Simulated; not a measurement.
# Nb3Ge6, r2SCAN: a self-consistent calculation at fixed positions

Program: an electronic-structure code (development build), plane waves with its own PAW datasets. The cell is a slab in vacuum. It was generated, and needn't be a real material.

## Input

Lengths are in Å, energies in eV and positions fractional. Keys for the starting density, mixing and convergence are left out.

```yaml
crystal:
  lattice:
    - [6.806964, 0.0, 0.0]
    - [0.105713, -5.177663, 0.0]
    - [0.0, 0.0, 20.64774583]
  atoms:
    - { symbol: Nb, position: [0.53003, 0.929576, 0.54089199] }
    - { symbol: Nb, position: [0.896182, 0.287891, 0.54921294] }
    - { symbol: Nb, position: [0.182948, 0.647638, 0.45363025] }
    - { symbol: Ge, position: [0.484266, 0.347006, 0.4738684] }
    - { symbol: Ge, position: [0.819858, 0.380368, 0.41347581] }
    - { symbol: Ge, position: [0.182423, 0.617823, 0.58833279] }
    - { symbol: Ge, position: [0.497672, 0.927563, 0.41166721] }
    - { symbol: Ge, position: [0.808679, 0.845594, 0.47246154] }
    - { symbol: Ge, position: [0.191753, 0.167836, 0.49733441] }
kpoints:
  mp_grid: { grid: [3, 4, 1], shift: [0.5, 0.0, 0.0] }
magnetization:
  spin_polarized: false
scf:
  occupations: { method: fermi_dirac }
  lower_state_search: "off"
hamiltonian:
  pseudopotentials: { kind: paw }
  xc: r2scan
efield:
  axis: 3
  dipole_correction: true
  amplitude: 0.291
basis:
  ecutwfc: 500
```

## Result

- Free energy: -39499.8743 eV per cell, -4388.8749 eV per atom (its zero depends on the PAW datasets)
- Energy extrapolated to zero smearing: -39499.7240 eV per cell
- Valence electrons: 123
- k-points at the start of the run: 7
- Spin: not polarised

Electrons near each atom are the smooth valence density's integral over a sphere (radii in Å: Nb 1.40, Ge 1.40). The spheres may overlap, only waves up to 11 Å⁻¹ are summed, and the values aren't ionic charges.

| Atom | Electrons |
|---|---|
| Nb 1 | 11.34 |
| Nb 2 | 11.20 |
| Nb 3 | 11.25 |
| Ge 4 | 13.32 |
| Ge 5 | 12.73 |
| Ge 6 | 12.69 |
| Ge 7 | 12.98 |
| Ge 8 | 13.20 |
| Ge 9 | 13.43 |

Long-wave Fourier components of the smooth valence density, as the integral over the cell of the density times exp(-iG·r), in electrons:

| h k l | d, Å | Re | Im |
|---|---|---|---|
| 0 0 1 | 20.648 | -113 | -8.69 |
| 0 0 2 | 10.324 | 87.7 | 15.1 |
| 0 0 3 | 6.883 | -54.3 | -17.7 |
| 1 0 0 | 6.806 | -3.17 | -2.95 |
| 1 0 1 | 6.463 | 11.2 | 9.47 |
| 1 0 -1 | 6.463 | -5.31 | -3.65 |
| 1 0 2 | 5.682 | -15.6 | -13.7 |
| 1 0 -2 | 5.682 | 10.8 | 7.96 |
| 0 1 0 | 5.178 | -0.30 | -2.62 |
| 0 0 4 | 5.162 | 22.5 | 16.8 |
| 0 1 1 | 5.022 | -2.45 | 0.72 |
| 0 1 -1 | 5.022 | 0.98 | 6.26 |
| 1 0 3 | 4.839 | 14.6 | 14.4 |
| 1 0 -3 | 4.839 | -11.1 | -8.51 |

This state isn't known to be the ground state.
